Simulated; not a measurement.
# Br4S4, a composed functional: a self-consistent calculation at fixed positions

Program: an electronic-structure code (development build), plane waves with its own PAW datasets. The cell is strained, with displaced atoms. It was generated, and needn't be a real material.

## Input

Lengths are in Å, energies in eV and positions fractional. Keys for the starting density, mixing and convergence are left out.

```yaml
crystal:
  lattice:
    - [-13.927652, 0.401063, 0.138383]
    - [0.074003, -3.227426, 2.463266]
    - [-0.127807, 3.445836, 2.745929]
  atoms:
    - { symbol: Br, position: [0.835064, 0.928632, 0.075161] }
    - { symbol: Br, position: [0.160482, 0.059374, 0.945917] }
    - { symbol: Br, position: [0.664817, 0.453105, 0.579584] }
    - { symbol: Br, position: [0.33374, 0.55407, 0.41965] }
    - { symbol: S, position: [0.951487, 0.18956, 0.402266] }
    - { symbol: S, position: [0.049944, 0.407407, 0.183155] }
    - { symbol: S, position: [0.550159, 0.69322, 0.918707] }
    - { symbol: S, position: [0.45158, 0.908062, 0.694364] }
kpoints:
  mp_grid: { grid: [1, 3, 3], shift: [0, 0, 0] }
magnetization:
  spin_polarized: false
scf:
  occupations: { method: fermi_dirac }
hamiltonian:
  pseudopotentials: { kind: paw }
  xc:
    exchange: pbe
    correlation: pbe
    exx: [{ coeff: 0.212, omega: 0.443 }, { coeff: 0.039 }]
basis:
  ecutwfc: 420
```

## Result

The hybrid ran on the mesh above. Its free energy and density were then corrected to a 2×5×4 mesh, by adding the change that a PBE run showed between the two meshes.

- Free energy: -14748.1064 eV per cell, -1843.5133 eV per atom (its zero depends on the PAW datasets)
- Valence electrons: 52
- k-points at the start of the run: 5
- Spin: not polarised

Electrons near each atom are the smooth valence density's integral over a sphere (radii in Å: Br 1.40, S 1.32). The spheres may overlap, only waves up to 11 Å⁻¹ are summed, and the values aren't ionic charges.

| Atom | Electrons |
|---|---|
| Br 1 | 6.04 |
| Br 2 | 6.12 |
| Br 3 | 6.08 |
| Br 4 | 5.99 |
| S 5 | 5.46 |
| S 6 | 5.56 |
| S 7 | 5.33 |
| S 8 | 5.25 |

Long-wave Fourier components of the smooth valence density, as its integral over the cell times exp(-iG·r), in electrons:

| h k l | d, Å | Re | Im |
|---|---|---|---|
| 1 0 0 | 13.908 | 0.20 | 0.08 |
| 2 0 0 | 6.954 | 5.35 | -0.30 |
| 3 0 0 | 4.636 | 0.05 | -0.25 |
| 0 0 1 | 4.269 | 0.80 | -0.83 |
| 1 0 1 | 4.141 | 3.96 | -10.7 |
| 1 0 -1 | 4.024 | 5.03 | 10.2 |
| 0 1 0 | 3.937 | -0.16 | 0.47 |
| 1 -1 0 | 3.810 | 5.00 | 9.56 |
| 1 1 0 | 3.767 | 3.67 | -9.49 |
| 2 0 1 | 3.723 | 4.80 | -4.66 |
| 2 0 -1 | 3.559 | -3.84 | -4.66 |
| 4 0 0 | 3.477 | -3.82 | -0.43 |
| 2 -1 0 | 3.458 | 3.42 | 4.28 |
| 2 1 0 | 3.395 | -2.55 | 3.60 |

This state isn't known to be the ground state.
